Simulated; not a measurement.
# O6HfNa2H6, PBE: a self-consistent calculation at fixed positions

Program: an electronic-structure code (development build), plane waves with its own PAW datasets. The cell is a slab in vacuum. It was generated, and needn't be a real material.

## Input

Lengths are in Å, energies in eV and positions fractional. Keys for the starting density, mixing and convergence are left out.

```yaml
crystal:
  lattice:
    - [6.029047, 0.0, 0.0]
    - [2.931766, 5.125157, 0.0]
    - [0.0, 0.0, 21.2445371]
  atoms:
    - { symbol: O, position: [0.582605, 0.838352, 0.58167388] }
    - { symbol: O, position: [0.062071, 0.454778, 0.51907919] }
    - { symbol: O, position: [0.685457, 0.955522, 0.45003132] }
    - { symbol: O, position: [0.739646, 0.479773, 0.4170683] }
    - { symbol: O, position: [0.299309, 0.824262, 0.48219763] }
    - { symbol: O, position: [0.67809, 0.347448, 0.5453179] }
    - { symbol: Hf, position: [0.678685, 0.650522, 0.4966577] }
    - { symbol: Na, position: [0.108104, 0.108043, 0.57501519] }
    - { symbol: Na, position: [0.235333, 0.222779, 0.41897892] }
    - { symbol: H, position: [0.676132, 0.921338, 0.59840322] }
    - { symbol: H, position: [0.166754, 0.563561, 0.53053833] }
    - { symbol: H, position: [0.751368, 0.058962, 0.46737662] }
    - { symbol: H, position: [0.649304, 0.385342, 0.40159678] }
    - { symbol: H, position: [0.185959, 0.747151, 0.46441483] }
    - { symbol: H, position: [0.582136, 0.234027, 0.52900592] }
kpoints:
  mp_grid: { grid: [4, 4, 1], shift: [0.5, 0.0, 0.0] }
magnetization:
  spin_polarized: false
scf:
  occupations: { method: fermi_dirac }
hamiltonian:
  pseudopotentials: { kind: paw }
  xc: pbe
basis:
  ecutwfc: 420
```

## Result

- Free energy: -22200.7671 eV per cell, -1480.0511 eV per atom (its zero depends on the PAW datasets)
- Energy extrapolated to zero smearing: -22200.7671 eV per cell
- Valence electrons: 86
- k-points at the start of the run: 8
- Spin: not polarised

Electrons near each atom are the smooth valence density's integral over a sphere (radii in Å: O 0.95, Hf 1.40, Na 1.40, H 0.66). The spheres may overlap, only waves up to 11 Å⁻¹ are summed, and the values aren't ionic charges.

| Atom | Electrons |
|---|---|
| O 1 | 5.86 |
| O 2 | 5.75 |
| O 3 | 5.88 |
| O 4 | 5.90 |
| O 5 | 5.81 |
| O 6 | 5.73 |
| Hf 7 | 24.73 |
| Na 8 | 8.31 |
| Na 9 | 8.20 |
| H 10 | 1.03 |
| H 11 | 0.73 |
| H 12 | 1.10 |
| H 13 | 0.95 |
| H 14 | 0.84 |
| H 15 | 0.73 |

Long-wave Fourier components of the smooth valence density, as its integral over the cell times exp(-iG·r), in electrons:

| h k l | d, Å | Re | Im |
|---|---|---|---|
| 0 0 1 | 21.244 | -80.6 | -1.00 |
| 0 0 2 | 10.622 | 66.0 | 1.67 |
| 0 0 3 | 7.082 | -46.1 | -1.83 |
| 0 0 4 | 5.311 | 25.9 | 1.49 |
| 1 0 0 | 5.233 | -10.1 | 19.6 |
| 1 1 0 | 5.160 | -18.6 | -34.6 |
| 0 1 0 | 5.125 | -8.58 | 9.64 |
| 1 0 1 | 5.081 | 9.95 | -18.1 |
| 1 0 -1 | 5.081 | 9.49 | -20.1 |
| 1 1 1 | 5.014 | 18.6 | 34.6 |
| 1 1 -1 | 5.014 | 16.0 | 30.2 |
| 0 1 1 | 4.982 | 7.51 | -7.13 |
| 0 1 -1 | 4.982 | 10.6 | -14.0 |
| 1 0 2 | 4.694 | -9.15 | 15.8 |

This state isn't known to be the ground state.
